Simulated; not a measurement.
# CoF3, a composed functional: a self-consistent calculation at fixed positions

Program: an electronic-structure code (development build), plane waves with its own PAW datasets. The cell is a known structure type with other elements put in, at an estimated volume. It was generated, and needn't be a real material.

## Input

Lengths are in Å, energies in eV and positions fractional. Keys for the starting density, mixing and convergence are left out.

```yaml
crystal:
  lattice:
    - [3.741335, 0.0, 0.0]
    - [0.0, 3.741335, 0.0]
    - [0.0, 0.0, 3.741335]
  atoms:
    - { symbol: Co, position: [0.0, 0.0, 0.0], spin: 3.0 }
    - { symbol: F, position: [0.5, 0.0, 0.0] }
    - { symbol: F, position: [0.0, 0.5, 0.0] }
    - { symbol: F, position: [0.0, 0.0, 0.5] }
kpoints:
  mp_grid: { grid: [5, 5, 5], shift: [0, 0, 0] }
magnetization:
  spin_polarized: true
scf:
  occupations: { method: fermi_dirac }
hamiltonian:
  pseudopotentials: { kind: paw }
  xc:
    exchange: hjs_pbesol
    correlation: pbesol
    exx: { coeff: 0.172, omega: 0.209 }
basis:
  ecutwfc: 420
```

## Result

- Free energy: -7503.2506 eV per cell, -1875.8126 eV per atom (its zero depends on the PAW datasets)
- Energy extrapolated to zero smearing: -7503.2503 eV per cell
- Valence electrons: 38
- k-points at the start of the run: 10
- Spin: collinear
- Total spin moment of the cell: about 4.0 μB

Electrons near each atom are the smooth valence density's integral over a sphere (radii in Å: Co 1.39, F 0.96). The spheres may overlap, only waves up to 11 Å⁻¹ are summed, and the values aren't ionic charges. The spin moments are the program's own, from other spheres that don't overlap.

| Atom | Electrons | Spin moment, μB |
|---|---|---|
| Co 1 | 17.47 | 3.18 |
| F 2 | 6.78 | 0.18 |
| F 3 | 6.77 | 0.21 |
| F 4 | 6.77 | 0.21 |

Long-wave Fourier components of the smooth valence density, as the integral over the cell of the density times exp(-iG·r), in electrons:

| h k l | d, Å | Re | Im |
|---|---|---|---|
| 0 0 1 | 3.741 | 19.3 | 0.00 |
| 0 1 0 | 3.741 | 19.3 | 0.00 |
| 1 0 0 | 3.741 | 19.2 | 0.00 |
| 0 1 1 | 2.646 | 6.41 | 0.00 |
| 0 1 -1 | 2.646 | 6.24 | 0.00 |
| 1 0 1 | 2.646 | 6.29 | 0.00 |
| 1 0 -1 | 2.646 | 6.29 | 0.00 |
| 1 1 0 | 2.646 | 6.29 | 0.00 |
| 1 -1 0 | 2.646 | 6.29 | 0.00 |
| 1 1 1 | 2.160 | -2.86 | 0.00 |
| 1 1 -1 | 2.160 | -2.95 | 0.00 |
| 1 -1 1 | 2.160 | -2.95 | 0.00 |
| 1 -1 -1 | 2.160 | -2.86 | 0.00 |
| 0 0 2 | 1.871 | 20.1 | 0.00 |

This state isn't known to be the ground state. A hybrid can settle in a wrong state on a partly filled d or f shell, so these values are doubtful.
